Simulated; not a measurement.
# Mo2Sb4, a composed functional: a self-consistent calculation at fixed positions

Program: an electronic-structure code (development build), plane waves with its own PAW datasets. The cell is a known structure type with other elements put in, at an estimated volume. It was generated, and needn't be a real material.

## Input

Lengths are in Å, energies in eV and positions fractional. Keys for the starting density, mixing and convergence are left out.

```yaml
crystal:
  lattice:
    - [5.76668208, 0.0, 0.0]
    - [0.0, 6.66203032, 0.0]
    - [0.0, 0.0, 3.29386927]
  atoms:
    - { symbol: Mo, position: [0.0, 0.0, 0.0] }
    - { symbol: Mo, position: [0.5, 0.5, 0.5] }
    - { symbol: Sb, position: [0.1614, 0.3725, 0.0] }
    - { symbol: Sb, position: [0.8386, 0.6275, 0.0] }
    - { symbol: Sb, position: [0.6614, 0.1275, 0.5] }
    - { symbol: Sb, position: [0.3386, 0.8725, 0.5] }
kpoints:
  mp_grid: { grid: [3, 3, 6], shift: [0.0, 0.5, 0.0] }
magnetization:
  spin_polarized: false
scf:
  occupations: { method: fermi_dirac }
  lower_state_search: "off"
hamiltonian:
  pseudopotentials: { kind: paw }
  xc:
    exchange: { pbe: { weight: 1.0, kappa: 0.59, mu: 0.1202 } }
    correlation: pbe
basis:
  ecutwfc: 420
```

## Result

- Free energy: -35342.5471 eV per cell, -5890.4245 eV per atom (its zero depends on the PAW datasets)
- Energy extrapolated to zero smearing: -35342.4489 eV per cell
- Valence electrons: 88
- k-points at the start of the run: 16
- Spin: not polarised

Electrons near each atom are the smooth valence density's integral over a sphere (radii in Å: Mo 1.40, Sb 1.40). The spheres may overlap, only waves up to 11 Å⁻¹ are summed, and the values aren't ionic charges.

| Atom | Electrons |
|---|---|
| Mo 1 | 12.81 |
| Mo 2 | 12.81 |
| Sb 3 | 13.43 |
| Sb 4 | 13.43 |
| Sb 5 | 13.43 |
| Sb 6 | 13.43 |

Long-wave Fourier components of the smooth valence density, as its integral over the cell times exp(-iG·r), in electrons:

| h k l | d, Å | Re | Im |
|---|---|---|---|
| 1 1 0 | 4.360 | 4.13 | 0.00 |
| 1 -1 0 | 4.360 | 4.13 | 0.00 |
| 0 2 0 | 3.331 | 15.8 | 0.00 |
| 0 1 1 | 2.953 | -9.15 | 0.00 |
| 0 1 -1 | 2.953 | -9.15 | 0.00 |
| 1 2 0 | 2.884 | 29.1 | 0.00 |
| 1 -2 0 | 2.884 | -29.1 | 0.00 |
| 2 0 0 | 2.883 | -0.53 | 0.00 |
| 1 0 1 | 2.860 | 32.7 | 0.00 |
| 1 0 -1 | 2.860 | 32.7 | 0.00 |
| 2 1 0 | 2.646 | -20.4 | 0.00 |
| 2 -1 0 | 2.646 | 20.4 | 0.00 |
| 1 1 1 | 2.628 | -19.1 | 0.00 |
| 1 1 -1 | 2.628 | -19.1 | 0.00 |

This state isn't known to be the ground state.
